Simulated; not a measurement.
# F6CdTi, LDA +U: a self-consistent calculation at fixed positions

Program: an electronic-structure code (development build), plane waves with its own PAW datasets. The cell is strained, with displaced atoms. It was generated, and needn't be a real material.

## Input

Lengths are in Å, energies in eV and positions fractional. Keys for the starting density, mixing and convergence are left out.

```yaml
crystal:
  lattice:
    - [5.216106, 0.17965, 0.110577]
    - [-2.452471, 4.657227, -0.082627]
    - [-2.458612, 1.464668, 4.43803]
  atoms:
    - { symbol: F, position: [0.369086, 0.945161, 0.193891] }
    - { symbol: F, position: [0.017381, 0.223759, 0.22452] }
    - { symbol: F, position: [0.752619, 0.617688, 0.18823] }
    - { symbol: F, position: [0.596053, 0.042477, 0.742171] }
    - { symbol: F, position: [0.93938, 0.761556, 0.812833] }
    - { symbol: F, position: [0.201759, 0.365876, 0.763248] }
    - { symbol: Cd, position: [0.019167, 0.022559, 0.021517] }
    - { symbol: Ti, position: [0.508947, 0.506597, 0.484309], spin: 0.13 }
kpoints:
  mp_grid: { grid: [4, 4, 4], shift: [0.0, 0.5, 0.5] }
magnetization:
  spin_polarized: true
scf:
  occupations: { method: gaussian, width: 0.0126 }
  lower_state_search: "off"
hamiltonian:
  pseudopotentials: { kind: paw }
  xc: lda
  hubbard:
    projectors: all-electron-ortho-atomic
    sites: [{ species: Ti, l: d, u_eff: 6.97 }]
    double_counting: amf
basis:
  ecutwfc: 420
```

## Result

- Free energy: -15328.3433 eV per cell, -1916.0429 eV per atom (its zero depends on the PAW datasets)
- Valence electrons: 74
- Spin: collinear
- Total spin moment of the cell: about 0.0 μB

Electrons near each atom are the smooth valence density's integral over a sphere (radii in Å: F 0.96, Cd 1.40, Ti 1.40). The spheres may overlap, only waves up to 11 Å⁻¹ are summed, and the values aren't ionic charges. The spin moments are the program's own, from other spheres that don't overlap.

| Atom | Electrons | Spin moment, μB |
|---|---|---|
| F 1 | 6.76 | -0.09 |
| F 2 | 6.70 | -0.15 |
| F 3 | 6.66 | 0.04 |
| F 4 | 6.61 | -0.09 |
| F 5 | 6.65 | -0.14 |
| F 6 | 6.73 | 0.02 |
| Cd 7 | 20.37 | -0.27 |
| Ti 8 | 10.16 | 0.59 |

Eigenvalues of the Hubbard occupation matrices (spin up; spin down):

- Ti 8 3d: 0.05 0.06 0.10 0.18 0.99; 0.04 0.07 0.09 0.15 0.30

Long-wave Fourier components of the smooth valence density, as the integral over the cell of the density times exp(-iG·r), in electrons:

| h k l | d, Å | Re | Im |
|---|---|---|---|
| 0 0 1 | 4.499 | 15.4 | -2.57 |
| 0 1 0 | 4.491 | 11.8 | -1.85 |
| 1 0 0 | 4.481 | 11.8 | -0.54 |
| 1 -1 -1 | 4.161 | 11.9 | 0.28 |
| 0 1 1 | 3.853 | 23.2 | -0.30 |
| 1 0 -1 | 3.798 | 24.2 | -0.04 |
| 1 -1 0 | 3.784 | 23.5 | 0.47 |
| 1 1 0 | 2.785 | 3.89 | -6.62 |
| 1 0 1 | 2.783 | 21.7 | -2.32 |
| 0 1 -1 | 2.767 | 18.8 | 1.84 |
| 1 -1 -2 | 2.631 | 18.2 | -3.29 |
| 1 -2 -1 | 2.623 | 6.91 | 2.51 |
| 2 -1 -1 | 2.602 | 1.82 | -2.75 |
| 1 1 1 | 2.380 | -19.5 | -10.3 |

This state isn't known to be the ground state.
